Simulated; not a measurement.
# LaCe3B, PBE: a self-consistent calculation at fixed positions

Program: an electronic-structure code (development build), plane waves with its own PAW datasets. The cell is a known structure type with other elements put in, at an estimated volume. It was generated, and needn't be a real material.

## Input

Lengths are in Å, energies in eV and positions fractional. Keys for the starting density, mixing and convergence are left out.

```yaml
crystal:
  lattice:
    - [5.06589855, 0.0, 0.0]
    - [0.0, 5.06589855, 0.0]
    - [0.0, 0.0, 5.06589855]
  atoms:
    - { symbol: La, position: [0.0, 0.0, 0.0] }
    - { symbol: Ce, position: [0.0, 0.5, 0.5], spin: 1.0 }
    - { symbol: Ce, position: [0.5, 0.0, 0.5], spin: 1.0 }
    - { symbol: Ce, position: [0.5, 0.5, 0.0], spin: 1.0 }
    - { symbol: B, position: [0.5, 0.5, 0.5] }
kpoints:
  mp_grid: { grid: [4, 4, 4], shift: [0.0, 0.0, 0.0] }
magnetization:
  spin_polarized: true
scf:
  occupations: { method: fermi_dirac, width: 0.0863 }
hamiltonian:
  pseudopotentials: { kind: paw }
  xc: pbe
basis:
  ecutwfc: 420
```

## Result

- Free energy: -26132.1368 eV per cell, -5226.4274 eV per atom (its zero depends on the PAW datasets)
- Energy extrapolated to zero smearing: -26131.9737 eV per cell
- Valence electrons: 50
- k-points at the start of the run: 10
- Spin: collinear, with every site's spin moment under 0.01 μB

Electrons near each atom are the smooth valence density's integral over a sphere (radii in Å: La 1.40, Ce 1.40, B 1.15). The spheres may overlap, only waves up to 11 Å⁻¹ are summed, and the values aren't ionic charges.

| Atom | Electrons |
|---|---|
| La 1 | 8.35 |
| Ce 2 | 9.50 |
| Ce 3 | 9.50 |
| Ce 4 | 9.50 |
| B 5 | 2.88 |

Long-wave Fourier components of the smooth valence density, as its integral over the cell times exp(-iG·r), in electrons:

| h k l | d, Å | Re | Im |
|---|---|---|---|
| 0 0 1 | 5.066 | -3.35 | 0.00 |
| 0 1 0 | 5.066 | -3.35 | 0.00 |
| 1 0 0 | 5.066 | -3.35 | 0.00 |
| 0 1 1 | 3.582 | 1.17 | 0.00 |
| 0 1 -1 | 3.582 | 1.17 | 0.00 |
| 1 0 1 | 3.582 | 1.17 | 0.00 |
| 1 0 -1 | 3.582 | 1.17 | 0.00 |
| 1 1 0 | 3.582 | 1.17 | 0.00 |
| 1 -1 0 | 3.582 | 1.17 | 0.00 |
| 1 1 1 | 2.925 | 15.4 | 0.00 |
| 1 1 -1 | 2.925 | 15.4 | 0.00 |
| 1 -1 1 | 2.925 | 15.4 | 0.00 |
| 1 -1 -1 | 2.925 | 15.4 | 0.00 |
| 0 0 2 | 2.533 | 13.6 | 0.00 |

This state isn't known to be the ground state. An open f shell has many self-consistent states, and a run often ends in a higher one.
